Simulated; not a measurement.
# O6Au4, a composed functional: a self-consistent calculation at fixed positions

Program: an electronic-structure code (development build), plane waves with its own PAW datasets. The cell matches entry 2105390 of the Crystallography Open Database, at 1.047 times its volume per atom.

## Input

Lengths are in Å, energies in eV and positions fractional. Keys for the starting density, mixing and convergence are left out.

```yaml
crystal:
  lattice:
    - [0.0, 0.0, 3.896854]
    - [0.0, -5.340659, 1.948427]
    - [6.511848, 0.0, -1.948427]
  atoms:
    - { symbol: O, position: [0.8107, 0.0, 0.0] }
    - { symbol: O, position: [0.5607, 0.5, 0.5] }
    - { symbol: O, position: [0.9391, 0.5332, 0.165] }
    - { symbol: O, position: [0.3073, 0.4668, 0.835] }
    - { symbol: O, position: [0.5241, 0.0332, 0.335] }
    - { symbol: O, position: [0.2223, 0.9668, 0.665] }
    - { symbol: Au, position: [0.5871, 0.7342, 0.9084] }
    - { symbol: Au, position: [0.4129, 0.2658, 0.0916] }
    - { symbol: Au, position: [0.4287, 0.2342, 0.5916] }
    - { symbol: Au, position: [0.0713, 0.7658, 0.4084] }
kpoints:
  mp_grid: { grid: [5, 4, 3], shift: [0.5, 0.5, 0.0] }
magnetization:
  spin_polarized: false
scf:
  occupations: { method: cold, width: 0.0175 }
  lower_state_search: "off"
hamiltonian:
  pseudopotentials: { kind: paw }
  xc: { exchange: r2scan, correlation: pbe }
basis:
  ecutwfc: 500
```

## Result

- Free energy: -56044.4142 eV per cell, -5604.4414 eV per atom (its zero depends on the PAW datasets)
- Energy extrapolated to zero smearing: -56044.4142 eV per cell
- Valence electrons: 112
- k-points at the start of the run: 30
- Spin: not polarised

Electrons near each atom are the smooth valence density's integral over a sphere (radii in Å: O 0.95, Au 1.40). The spheres may overlap, only waves up to 11 Å⁻¹ are summed, and the values aren't ionic charges.

| Atom | Electrons |
|---|---|
| O 1 | 5.66 |
| O 2 | 5.66 |
| O 3 | 5.64 |
| O 4 | 5.64 |
| O 5 | 5.64 |
| O 6 | 5.64 |
| Au 7 | 18.02 |
| Au 8 | 18.02 |
| Au 9 | 18.02 |
| Au 10 | 18.02 |

Long-wave Fourier components of the smooth valence density, as its integral over the cell times exp(-iG·r), in electrons:

| h k l | d, Å | Re | Im |
|---|---|---|---|
| 0 1 1 | 4.130 | -4.57 | 0.00 |
| 0 1 -1 | 4.130 | -4.57 | 0.00 |
| 1 0 0 | 3.524 | -26.0 | -11.7 |
| 1 0 -1 | 3.524 | -11.7 | 26.0 |
| 1 1 0 | 3.524 | -11.7 | 26.0 |
| 1 1 -1 | 3.524 | -26.0 | -11.7 |
| 0 0 2 | 3.256 | 20.5 | 0.00 |
| 1 0 1 | 2.799 | -4.65 | -0.24 |
| 1 0 -2 | 2.799 | 0.24 | -4.65 |
| 1 1 1 | 2.799 | 0.24 | -4.65 |
| 1 1 -2 | 2.799 | -4.65 | -0.24 |
| 0 1 2 | 2.780 | -36.3 | 0.00 |
| 0 1 -2 | 2.780 | 36.3 | 0.00 |
| 0 2 0 | 2.670 | -17.8 | 0.00 |

This state isn't known to be the ground state.
